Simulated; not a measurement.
# Si3O6, a composed functional: a self-consistent calculation at fixed positions

Program: an electronic-structure code (development build), plane waves with its own PAW datasets. The cell matches entry 9005027 of the Crystallography Open Database, at 0.983 times its volume per atom.

## Input

Lengths are in Å, energies in eV and positions fractional. Keys for the starting density, mixing and convergence are left out.

```yaml
crystal:
  lattice:
    - [4.96854009, 0.0, 0.0]
    - [-2.48427004, 4.30288318, 0.0]
    - [0.0, 0.0, 5.42579332]
  atoms:
    - { symbol: Si, position: [0.5, 0.0, 0.0] }
    - { symbol: Si, position: [0.5, 0.5, 0.33333] }
    - { symbol: Si, position: [0.0, 0.5, 0.66667] }
    - { symbol: O, position: [0.4153, 0.20765, 0.16667] }
    - { symbol: O, position: [0.20765, 0.4153, 0.5] }
    - { symbol: O, position: [0.79235, 0.20765, 0.83334] }
    - { symbol: O, position: [0.5847, 0.79235, 0.16667] }
    - { symbol: O, position: [0.79235, 0.5847, 0.5] }
    - { symbol: O, position: [0.20765, 0.79235, 0.83334] }
kpoints:
  mp_grid: { grid: [4, 4, 4], shift: [0.0, 0.0, 0.5] }
magnetization:
  spin_polarized: false
scf:
  occupations: { method: fermi_dirac }
  lower_state_search: "off"
hamiltonian:
  pseudopotentials: { kind: paw }
  xc: { exchange: { slater: 0.7, pbe: 0.3 }, correlation: lda }
basis:
  ecutwfc: 420
```

## Result

- Free energy: -5241.2386 eV per cell, -582.3598 eV per atom (its zero depends on the PAW datasets)
- Energy extrapolated to zero smearing: -5241.2386 eV per cell
- Valence electrons: 48
- k-points at the start of the run: 8
- Spin: not polarised

Electrons near each atom are the smooth valence density's integral over a sphere (radii in Å: Si 1.40, O 0.95). The spheres may overlap, only waves up to 11 Å⁻¹ are summed, and the values aren't ionic charges.

| Atom | Electrons |
|---|---|
| Si 1 | 8.06 |
| Si 2 | 8.06 |
| Si 3 | 8.06 |
| O 4 | 6.04 |
| O 5 | 6.04 |
| O 6 | 6.04 |
| O 7 | 6.04 |
| O 8 | 6.04 |
| O 9 | 6.04 |

Long-wave Fourier components of the smooth valence density, as its integral over the cell times exp(-iG·r), in electrons:

| h k l | d, Å | Re | Im |
|---|---|---|---|
| 0 1 0 | 4.303 | -5.34 | 0.00 |
| 1 0 0 | 4.303 | -5.34 | 0.00 |
| 1 -1 0 | 4.303 | -5.34 | 0.00 |
| 0 1 1 | 3.371 | 13.3 | 0.00 |
| 0 1 -1 | 3.371 | 13.3 | 0.00 |
| 1 0 1 | 3.371 | -6.66 | 11.5 |
| 1 0 -1 | 3.371 | -6.66 | -11.5 |
| 1 -1 1 | 3.371 | -6.66 | -11.5 |
| 1 -1 -1 | 3.371 | -6.66 | 11.5 |
| 1 -2 0 | 2.484 | -3.73 | 0.00 |
| 2 -1 0 | 2.484 | -3.73 | 0.00 |
| 1 1 0 | 2.484 | -3.73 | 0.00 |
| 0 1 2 | 2.295 | -7.69 | 0.00 |
| 0 1 -2 | 2.295 | -7.69 | 0.00 |

This state isn't known to be the ground state.
